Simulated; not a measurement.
# Sc2Sb, revPBE: a self-consistent calculation at fixed positions

Program: an electronic-structure code (development build), plane waves with its own PAW datasets. The cell is a crystal's, with a point defect. It was generated, and needn't be a real material.

## Input

Lengths are in Å, energies in eV and positions fractional. Keys for the starting density, mixing and convergence are left out.

```yaml
crystal:
  lattice:
    - [-2.853523, 5.728544, 2.855466]
    - [2.86083, -0.001113, 2.864997]
    - [2.85529, 2.862942, 0.004428]
  atoms:
    - { symbol: Sc, position: [0.248645, 0.738766, 0.498002] }
    - { symbol: Sc, position: [0.76416, 0.257283, 0.488446] }
    - { symbol: Sb, position: [0.997631, 0.996007, 0.999167] }
kpoints:
  mp_grid: { grid: [3, 5, 6], shift: [0.0, 0.5, 0.0] }
magnetization:
  spin_polarized: false
scf:
  occupations: { method: fermi_dirac, width: 0.0214 }
  lower_state_search: "off"
hamiltonian:
  pseudopotentials: { kind: paw }
  xc: revpbe
basis:
  ecutwfc: 420
```

## Result

- Free energy: -10769.2428 eV per cell, -3589.7476 eV per atom (its zero depends on the PAW datasets)
- Energy extrapolated to zero smearing: -10769.2396 eV per cell
- Valence electrons: 37
- k-points at the start of the run: 46
- Spin: not polarised

Electrons near each atom are the smooth valence density's integral over a sphere (radii in Å: Sc 1.40, Sb 1.40). The spheres may overlap, only waves up to 11 Å⁻¹ are summed, and the values aren't ionic charges.

| Atom | Electrons |
|---|---|
| Sc 1 | 9.35 |
| Sc 2 | 9.41 |
| Sb 3 | 13.42 |

Long-wave Fourier components of the smooth valence density, as the integral over the cell of the density times exp(-iG·r), in electrons:

| h k l | d, Å | Re | Im |
|---|---|---|---|
| 1 0 0 | 6.599 | 14.2 | 0.16 |
| 0 1 0 | 3.453 | 9.04 | 0.22 |
| 1 0 1 | 3.451 | 9.59 | 0.18 |
| 0 1 1 | 3.448 | 10.2 | 0.33 |
| 1 -1 0 | 3.307 | -3.78 | 0.61 |
| 1 1 1 | 3.305 | -3.76 | 0.24 |
| 2 0 0 | 3.300 | -3.71 | 1.38 |
| 0 0 1 | 3.299 | -3.76 | -0.52 |
| 2 0 1 | 2.864 | 20.6 | -0.15 |
| 1 1 0 | 2.860 | 20.5 | 0.01 |
| 1 -1 -1 | 2.856 | 20.5 | -1.27 |
| 2 1 1 | 2.627 | 6.29 | 0.51 |
| 2 -1 0 | 2.627 | 7.27 | 0.09 |
| 1 0 -1 | 2.619 | 6.80 | 0.16 |

This state isn't known to be the ground state.
